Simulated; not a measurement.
# TlS2SnLi2Zn2, a composed functional: a self-consistent calculation at fixed positions

Program: an electronic-structure code (development build), plane waves with its own PAW datasets. The cell is a stack of two films. It was generated, and needn't be a real material.

## Input

Lengths are in Å, energies in eV and positions fractional. Keys for the starting density, mixing and convergence are left out.

```yaml
crystal:
  lattice:
    - [4.089525, -0.023376, 0.022511]
    - [-2.065006, 3.517856, 0.002808]
    - [0.06426, 0.046356, 11.859253]
  atoms:
    - { symbol: Tl, position: [0.603075, 0.517508, 0.091027] }
    - { symbol: S, position: [0.650509, 0.506719, 0.466092] }
    - { symbol: Sn, position: [0.256955, 0.820431, 0.371227] }
    - { symbol: S, position: [0.964094, 0.18483, 0.273594] }
    - { symbol: Li, position: [0.144548, 0.73544, 0.919764] }
    - { symbol: Li, position: [0.145284, 0.729155, 0.652131] }
    - { symbol: Zn, position: [0.457667, 0.381712, 0.737833] }
    - { symbol: Zn, position: [0.797154, 0.045775, 0.836223] }
kpoints:
  mp_grid: { grid: [5, 5, 2], shift: [0.5, 0.0, 0.0] }
magnetization:
  spin_polarized: false
scf:
  occupations: { method: gaussian, width: 0.0244 }
  lower_state_search: "off"
hamiltonian:
  pseudopotentials: { kind: paw }
  xc:
    exchange: { pbe: { weight: 1.0, kappa: 1.172, mu: 0.2096 } }
    correlation: pbe
basis:
  ecutwfc: 420
```

## Result

- Free energy: -26307.1861 eV per cell, -3288.3983 eV per atom (its zero depends on the PAW datasets)
- Energy extrapolated to zero smearing: -26307.1844 eV per cell
- Valence electrons: 69
- k-points at the start of the run: 26
- Spin: not polarised

Electrons near each atom are the smooth valence density's integral over a sphere (radii in Å: Tl 1.40, S 1.32, Sn 1.40, Li 1.40, Zn 1.40). The spheres may overlap, only waves up to 11 Å⁻¹ are summed, and the values aren't ionic charges.

| Atom | Electrons |
|---|---|
| Tl 1 | 11.19 |
| S 2 | 5.37 |
| Sn 3 | 12.29 |
| S 4 | 5.34 |
| Li 5 | 2.73 |
| Li 6 | 2.63 |
| Zn 7 | 11.16 |
| Zn 8 | 11.19 |

Long-wave Fourier components of the smooth valence density, as its integral over the cell times exp(-iG·r), in electrons:

| h k l | d, Å | Re | Im |
|---|---|---|---|
| 0 0 1 | 11.858 | 0.74 | 2.12 |
| 0 0 2 | 5.929 | -11.5 | 13.1 |
| 0 0 3 | 3.953 | -0.47 | -20.2 |
| 1 -1 0 | 3.550 | 6.01 | -4.12 |
| 1 0 0 | 3.515 | -9.17 | 2.49 |
| 0 1 0 | 3.506 | -4.42 | 1.34 |
| 1 -1 1 | 3.406 | 3.91 | 12.8 |
| 1 -1 -1 | 3.396 | 12.6 | -1.55 |
| 1 0 1 | 3.382 | -6.84 | 7.71 |
| 0 1 1 | 3.369 | 7.82 | -3.44 |
| 1 0 -1 | 3.357 | 4.44 | 15.3 |
| 0 1 -1 | 3.355 | -10.3 | -6.12 |
| 1 -1 2 | 3.053 | -11.9 | -19.3 |
| 1 0 2 | 3.042 | 4.22 | 9.94 |

This state isn't known to be the ground state.
